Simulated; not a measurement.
# Sc7Sb7, PBE: a self-consistent calculation at fixed positions

Program: an electronic-structure code (development build), plane waves with its own PAW datasets. The cell is a slab in vacuum. It was generated, and needn't be a real material.

## Input

Lengths are in Å, energies in eV and positions fractional. Keys for the starting density, mixing and convergence are left out.

```yaml
crystal:
  lattice:
    - [4.32698, 0.0, 0.0]
    - [2.222572, 3.777812, 0.0]
    - [0.0, 0.0, 32.713663]
  atoms:
    - { symbol: Sc, position: [0.086507, 0.091726, 0.02928] }
    - { symbol: Sc, position: [0.422482, 0.426255, 0.136391] }
    - { symbol: Sc, position: [0.770811, 0.739113, 0.240724] }
    - { symbol: Sc, position: [0.097882, 0.079087, 0.347534] }
    - { symbol: Sc, position: [0.440819, 0.320013, 0.459578] }
    - { symbol: Sc, position: [0.7361, 0.734759, 0.56505] }
    - { symbol: Sc, position: [0.11765, 0.008223, 0.671074] }
    - { symbol: Sb, position: [0.724857, 0.726131, 0.082216] }
    - { symbol: Sb, position: [0.087928, 0.057003, 0.18445] }
    - { symbol: Sb, position: [0.446281, 0.398935, 0.299371] }
    - { symbol: Sb, position: [0.778076, 0.689944, 0.397729] }
    - { symbol: Sb, position: [0.092413, 0.046013, 0.508051] }
    - { symbol: Sb, position: [0.44159, 0.36595, 0.616535] }
    - { symbol: Sb, position: [0.762824, 0.686106, 0.725026] }
kpoints:
  mp_grid: { grid: [5, 5, 1], shift: [0.5, 0.0, 0.0] }
magnetization:
  spin_polarized: false
scf:
  occupations: { method: fermi_dirac }
  lower_state_search: "off"
hamiltonian:
  pseudopotentials: { kind: paw }
  xc: pbe
basis:
  ecutwfc: 420
```

## Result

- Free energy: -60350.3735 eV per cell, -4310.7410 eV per atom (its zero depends on the PAW datasets)
- Energy extrapolated to zero smearing: -60350.2030 eV per cell
- Valence electrons: 182
- k-points at the start of the run: 13
- Spin: not polarised

Electrons near each atom are the smooth valence density's integral over a sphere (radii in Å: Sc 1.40, Sb 1.40). The spheres may overlap, only waves up to 11 Å⁻¹ are summed, and the values aren't ionic charges.

| Atom | Electrons |
|---|---|
| Sc 1 | 9.27 |
| Sc 2 | 9.41 |
| Sc 3 | 9.27 |
| Sc 4 | 9.43 |
| Sc 5 | 9.33 |
| Sc 6 | 9.33 |
| Sc 7 | 9.34 |
| Sb 8 | 13.21 |
| Sb 9 | 13.24 |
| Sb 10 | 13.21 |
| Sb 11 | 13.18 |
| Sb 12 | 13.24 |
| Sb 13 | 13.21 |
| Sb 14 | 12.98 |

Long-wave Fourier components of the smooth valence density, as the integral over the cell of the density times exp(-iG·r), in electrons:

| h k l | d, Å | Re | Im |
|---|---|---|---|
| 0 0 1 | 32.714 | -39.5 | -37.6 |
| 0 0 2 | 16.357 | -3.12 | -38.6 |
| 0 0 3 | 10.905 | 11.5 | -15.4 |
| 0 0 4 | 8.178 | -3.22 | -1.93 |
| 0 0 5 | 6.543 | -10.8 | -0.71 |
| 0 0 6 | 5.452 | 1.36 | -12.2 |
| 0 0 7 | 4.673 | -0.34 | -12.7 |
| 0 0 8 | 4.089 | 1.57 | 2.63 |
| 1 1 0 | 3.780 | -5.53 | -12.4 |
| 0 1 0 | 3.778 | 3.96 | 5.85 |
| 1 1 1 | 3.755 | -0.09 | -12.9 |
| 1 1 -1 | 3.755 | -0.56 | -2.83 |
| 0 1 1 | 3.753 | -3.44 | 5.25 |
| 0 1 -1 | 3.753 | 7.55 | 5.33 |

This state isn't known to be the ground state.
